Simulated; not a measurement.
# ReBa2O6Ca, r2SCAN: a self-consistent calculation at fixed positions

Program: an electronic-structure code (development build), plane waves with its own PAW datasets. The cell is a slab in vacuum. It was generated, and needn't be a real material.

## Input

Lengths are in Å, energies in eV and positions fractional. Keys for the starting density, mixing and convergence are left out.

```yaml
crystal:
  lattice:
    - [5.865837, 0.0, 0.0]
    - [2.362834, -9.926715, 0.0]
    - [0.0, 0.0, 10.198721]
  atoms:
    - { symbol: Re, position: [0.032588, 0.044968, 0.022618], spin: 2.0 }
    - { symbol: Ba, position: [0.494805, 0.135619, 0.225789] }
    - { symbol: Ba, position: [0.848522, 0.411385, 0.095106] }
    - { symbol: O, position: [0.461077, 0.644833, 0.223554] }
    - { symbol: O, position: [0.982188, 0.628949, 0.231107] }
    - { symbol: O, position: [0.901874, 0.907374, 0.092011] }
    - { symbol: O, position: [0.356432, 0.932947, 0.083138] }
    - { symbol: O, position: [0.345081, 0.421794, 0.111773] }
    - { symbol: O, position: [0.004289, 0.128199, 0.203894] }
    - { symbol: Ca, position: [0.693193, 0.773241, 0.154852] }
kpoints:
  mp_grid: { grid: [3, 2, 1], shift: [0.5, 0.5, 0.0] }
magnetization:
  spin_polarized: true
scf:
  occupations: { method: gaussian, width: 0.0185 }
hamiltonian:
  pseudopotentials: { kind: paw }
  xc: r2scan
basis:
  ecutwfc: 500
```

## Result

- Free energy: -28035.2669 eV per cell, -2803.5267 eV per atom (its zero depends on the PAW datasets)
- Energy extrapolated to zero smearing: -28035.2669 eV per cell
- Valence electrons: 81
- k-points at the start of the run: 3
- Spin: collinear
- Total spin moment of the cell: about 1.0 μB

Electrons near each atom are the smooth valence density's integral over a sphere (radii in Å: Re 1.40, Ba 1.40, O 0.95, Ca 1.40). The spheres may overlap, only waves up to 11 Å⁻¹ are summed, and the values aren't ionic charges. The spin moments are the program's own, from other spheres that don't overlap.

| Atom | Electrons | Spin moment, μB |
|---|---|---|
| Re 1 | 13.54 | 1.16 |
| Ba 2 | 7.28 | 0.02 |
| Ba 3 | 7.28 | 0.04 |
| O 4 | 5.33 | -1.01 |
| O 5 | 5.39 | -0.81 |
| O 6 | 5.66 | 0.13 |
| O 7 | 5.56 | 0.15 |
| O 8 | 5.34 | -0.79 |
| O 9 | 5.57 | 0.12 |
| Ca 10 | 8.75 | 0.00 |

Long-wave Fourier components of the smooth valence density, as the integral over the cell of the density times exp(-iG·r), in electrons:

| h k l | d, Å | Re | Im |
|---|---|---|---|
| 0 0 1 | 10.199 | 45.9 | -51.0 |
| 0 1 0 | 9.927 | 14.5 | 1.87 |
| 0 1 1 | 7.114 | 18.0 | -2.91 |
| 0 1 -1 | 7.114 | 9.13 | 1.63 |
| 1 0 0 | 5.706 | 10.2 | 3.32 |
| 1 1 0 | 5.532 | 3.37 | -7.55 |
| 0 0 2 | 5.099 | -4.88 | -40.4 |
| 1 0 1 | 4.980 | 15.1 | 1.41 |
| 1 0 -1 | 4.980 | 7.44 | 0.88 |
| 0 2 0 | 4.963 | 11.5 | -7.27 |
| 1 1 1 | 4.862 | 5.92 | -3.39 |
| 1 1 -1 | 4.862 | 8.26 | -12.4 |
| 0 1 2 | 4.536 | 15.3 | -9.54 |
| 0 1 -2 | 4.536 | 7.51 | -0.86 |

This state isn't known to be the ground state.
